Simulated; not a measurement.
# O2C3N4H7, PBEsol: a self-consistent calculation at fixed positions

Program: an electronic-structure code (development build), plane waves with its own PAW datasets. The cell is a crystal's, with a point defect. It was generated, and needn't be a real material.

## Input

Lengths are in Å, energies in eV and positions fractional. Keys for the starting density, mixing and convergence are left out.

```yaml
crystal:
  lattice:
    - [5.788534, -0.054898, -0.03098]
    - [-0.054898, 5.650811, 0.092735]
    - [-0.02611, 0.078158, 4.68949]
  atoms:
    - { symbol: O, position: [0.486434, 0.991477, 0.378256] }
    - { symbol: O, position: [0.977854, 0.489943, 0.588571] }
    - { symbol: C, position: [0.524842, 0.991817, 0.678383] }
    - { symbol: C, position: [0.012921, 0.492934, 0.342924] }
    - { symbol: "N", position: [0.62156, 0.86983, 0.790941] }
    - { symbol: "N", position: [0.855072, 0.353964, 0.182649] }
    - { symbol: "N", position: [0.368179, 0.142899, 0.816194] }
    - { symbol: "N", position: [0.128873, 0.638342, 0.188116] }
    - { symbol: H, position: [0.767008, 0.738181, 0.74719] }
    - { symbol: H, position: [0.73552, 0.247798, 0.273186] }
    - { symbol: H, position: [0.230841, 0.258773, 0.71778] }
    - { symbol: H, position: [0.254163, 0.782253, 0.273166] }
    - { symbol: H, position: [0.602007, 0.884909, 0.052379] }
    - { symbol: H, position: [0.910351, 0.382533, 0.935329] }
    - { symbol: C, position: [0.403068, 0.133537, 0.073361] }
    - { symbol: H, position: [0.098349, 0.603525, 0.946752] }
kpoints:
  mp_grid: { grid: [3, 3, 4], shift: [0.0, 0.0, 0.5] }
magnetization:
  spin_polarized: false
scf:
  occupations: { method: fermi_dirac }
  lower_state_search: "off"
hamiltonian:
  pseudopotentials: { kind: paw }
  xc: pbesol
total_charge: 1
basis:
  ecutwfc: 420
```

## Result

- Free energy: -3476.1557 eV per cell, -217.2597 eV per atom (its zero depends on the PAW datasets)
- Energy extrapolated to zero smearing: -3476.1373 eV per cell
- Valence electrons: 50
- k-points at the start of the run: 18
- Spin: not polarised

Electrons near each atom are the smooth valence density's integral over a sphere (radii in Å: O 0.95, C 1.06, N 1.02, H 0.66). The spheres may overlap, only waves up to 11 Å⁻¹ are summed, and the values aren't ionic charges.

| Atom | Electrons |
|---|---|
| O 1 | 5.73 |
| O 2 | 6.09 |
| C 3 | 6.01 |
| C 4 | 6.05 |
| N 5 | 5.96 |
| N 6 | 5.36 |
| N 7 | 5.71 |
| N 8 | 5.49 |
| H 9 | 0.66 |
| H 10 | 0.97 |
| H 11 | 0.71 |
| H 12 | 0.71 |
| H 13 | 0.63 |
| H 14 | 0.67 |
| C 15 | 4.32 |
| H 16 | 0.71 |

Long-wave Fourier components of the smooth valence density, as its integral over the cell times exp(-iG·r), in electrons:

| h k l | d, Å | Re | Im |
|---|---|---|---|
| 1 0 0 | 5.787 | -2.14 | -0.78 |
| 0 1 0 | 5.648 | 1.59 | -2.48 |
| 0 0 1 | 4.687 | -0.60 | -1.99 |
| 1 -1 0 | 4.081 | -24.8 | -1.94 |
| 1 1 0 | 4.004 | -25.4 | -0.75 |
| 0 1 1 | 3.667 | 0.95 | 4.25 |
| 1 0 -1 | 3.661 | -0.50 | 4.91 |
| 1 0 1 | 3.624 | -3.64 | -7.88 |
| 0 1 -1 | 3.550 | 2.39 | -7.88 |
| 1 -1 -1 | 3.127 | 6.96 | -11.2 |
| 1 1 1 | 3.069 | 4.80 | -6.62 |
| 1 -1 1 | 3.031 | 3.72 | 7.12 |
| 1 1 -1 | 3.021 | 4.27 | 9.56 |
| 2 0 0 | 2.894 | 10.5 | 2.18 |

This state isn't known to be the ground state.
